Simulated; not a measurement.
# Ni2, LDA: a self-consistent calculation at fixed positions

Program: an electronic-structure code (development build), plane waves with its own PAW datasets. The cell is a known structure type with other elements put in, at an estimated volume. It was generated, and needn't be a real material.

## Input

Lengths are in Å, energies in eV and positions fractional. Keys for the starting density, mixing and convergence are left out.

```yaml
crystal:
  lattice:
    - [2.44609639, 0.0, 0.0]
    - [0.0, 2.44609639, 0.0]
    - [0.0, 0.0, 3.45930269]
  atoms:
    - { symbol: Ni, position: [0.0, 0.0, 0.0], spin: 1.25, spin_axis: [0.0, 0.0, 1.0] }
    - { symbol: Ni, position: [0.5, 0.5, 0.5], spin: 1.25, spin_axis: [0.86603, 0.0, 0.5] }
kpoints:
  mp_grid: { grid: [7, 7, 5], shift: [0.5, 0.5, 0.0] }
magnetization:
  noncollinear: true
  spin_orbit: false
scf:
  occupations: { method: cold, width: 0.2379 }
hamiltonian:
  pseudopotentials: { kind: paw }
  xc: lda
basis:
  ecutwfc: 420
```

## Result

The moments were held by a constraint that the input above leaves out: spin_locking {"lock_directions": true}.

- Free energy: -11546.6794 eV per cell, -5773.3397 eV per atom (its zero depends on the PAW datasets)
- Energy extrapolated to zero smearing: -11546.6878 eV per cell
- Valence electrons: 36
- k-points at the start of the run: 30
- Spin: spinor wavefunctions
- Total spin moment of the cell: about (0.6, 0.0, 0.9) μB

Electrons near each atom are the smooth valence density's integral over a sphere (radii in Å: Ni 1.38). The spheres may overlap, only waves up to 11 Å⁻¹ are summed, and the values aren't ionic charges. The spin moments are the program's own, under a smooth weight round each atom that overlaps its neighbours', so an atom can show some of a neighbour's spin and they needn't add up to the total.

| Atom | Electrons | Spin moment (x, y, z), μB |
|---|---|---|
| Ni 1 | 18.22 | 0.01, 0.00, 0.64 |
| Ni 2 | 18.22 | 0.55, 0.00, 0.32 |

Long-wave Fourier components of the smooth valence density, as its integral over the cell times exp(-iG·r), in electrons:

| h k l | d, Å | Re | Im |
|---|---|---|---|
| 0 1 1 | 1.997 | 20.8 | 0.00 |
| 0 1 -1 | 1.997 | 20.8 | 0.00 |
| 1 0 1 | 1.997 | 20.8 | 0.00 |
| 1 0 -1 | 1.997 | 20.8 | 0.00 |
| 0 0 2 | 1.730 | 18.3 | 0.00 |
| 1 1 0 | 1.730 | 18.3 | 0.00 |
| 1 -1 0 | 1.730 | 18.3 | 0.00 |
| 1 1 2 | 1.223 | 11.6 | 0.00 |
| 1 1 -2 | 1.223 | 11.6 | 0.00 |
| 1 -1 2 | 1.223 | 11.6 | 0.00 |
| 1 -1 -2 | 1.223 | 11.6 | 0.00 |
| 0 2 0 | 1.223 | 11.6 | 0.00 |
| 2 0 0 | 1.223 | 11.6 | 0.00 |
| 0 1 3 | 1.043 | 8.47 | 0.00 |
